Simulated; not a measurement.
# SrN2C, a composed functional: a self-consistent calculation at fixed positions

Program: an electronic-structure code (development build), plane waves with its own PAW datasets. The cell is strained, with displaced atoms. It was generated, and needn't be a real material.

## Input

Lengths are in Å, energies in eV and positions fractional. Keys for the starting density, mixing and convergence are left out.

```yaml
crystal:
  lattice:
    - [1.969738, 3.4372, 0.020293]
    - [-1.978725, 3.442389, -0.008402]
    - [-1.939552, 1.157846, 4.946649]
  atoms:
    - { symbol: Sr, position: [0.509382, 0.00511, 0.493113] }
    - { symbol: "N", position: [0.096616, 0.820681, 0.258905] }
    - { symbol: "N", position: [0.923012, 0.152518, 0.755607] }
    - { symbol: C, position: [0.01644, 0.997126, 0.997095] }
kpoints:
  mp_grid: { grid: [5, 6, 4], shift: [0.0, 0.0, 0.0] }
magnetization:
  spin_polarized: false
scf:
  occupations: { method: fermi_dirac }
  lower_state_search: "off"
hamiltonian:
  pseudopotentials: { kind: paw }
  xc: { exchange: b88, correlation: pbe }
basis:
  ecutwfc: 420
```

## Result

- Free energy: -4582.2378 eV per cell, -1145.5595 eV per atom (its zero depends on the PAW datasets)
- Energy extrapolated to zero smearing: -4582.2378 eV per cell
- Valence electrons: 24
- k-points at the start of the run: 62
- Spin: not polarised

Electrons near each atom are the smooth valence density's integral over a sphere (radii in Å: Sr 1.40, N 1.02, C 1.06). The spheres may overlap, only waves up to 11 Å⁻¹ are summed, and the values aren't ionic charges.

| Atom | Electrons |
|---|---|
| Sr 1 | 8.09 |
| N 2 | 5.22 |
| N 3 | 5.40 |
| C 4 | 5.14 |

Long-wave Fourier components of the smooth valence density, as the integral over the cell of the density times exp(-iG·r), in electrons:

| h k l | d, Å | Re | Im |
|---|---|---|---|
| 0 0 1 | 4.959 | -4.21 | -0.29 |
| 1 1 0 | 3.349 | 3.85 | 0.42 |
| 1 0 0 | 3.344 | 3.63 | -0.33 |
| 0 1 1 | 3.333 | 3.66 | 0.29 |
| 0 1 0 | 3.126 | 10.8 | 0.20 |
| 1 1 1 | 3.126 | 10.5 | -0.45 |
| 1 0 -1 | 3.091 | 10.7 | -0.82 |
| 1 0 1 | 2.536 | 2.33 | 0.16 |
| 1 1 -1 | 2.521 | 2.49 | -0.88 |
| 0 1 2 | 2.507 | 2.29 | 0.33 |
| 0 0 2 | 2.479 | -0.55 | 0.94 |
| 0 1 -1 | 2.259 | -6.09 | -0.39 |
| 1 1 2 | 2.254 | -6.19 | 0.30 |
| 1 0 -2 | 2.229 | -5.96 | 0.07 |

This state isn't known to be the ground state.
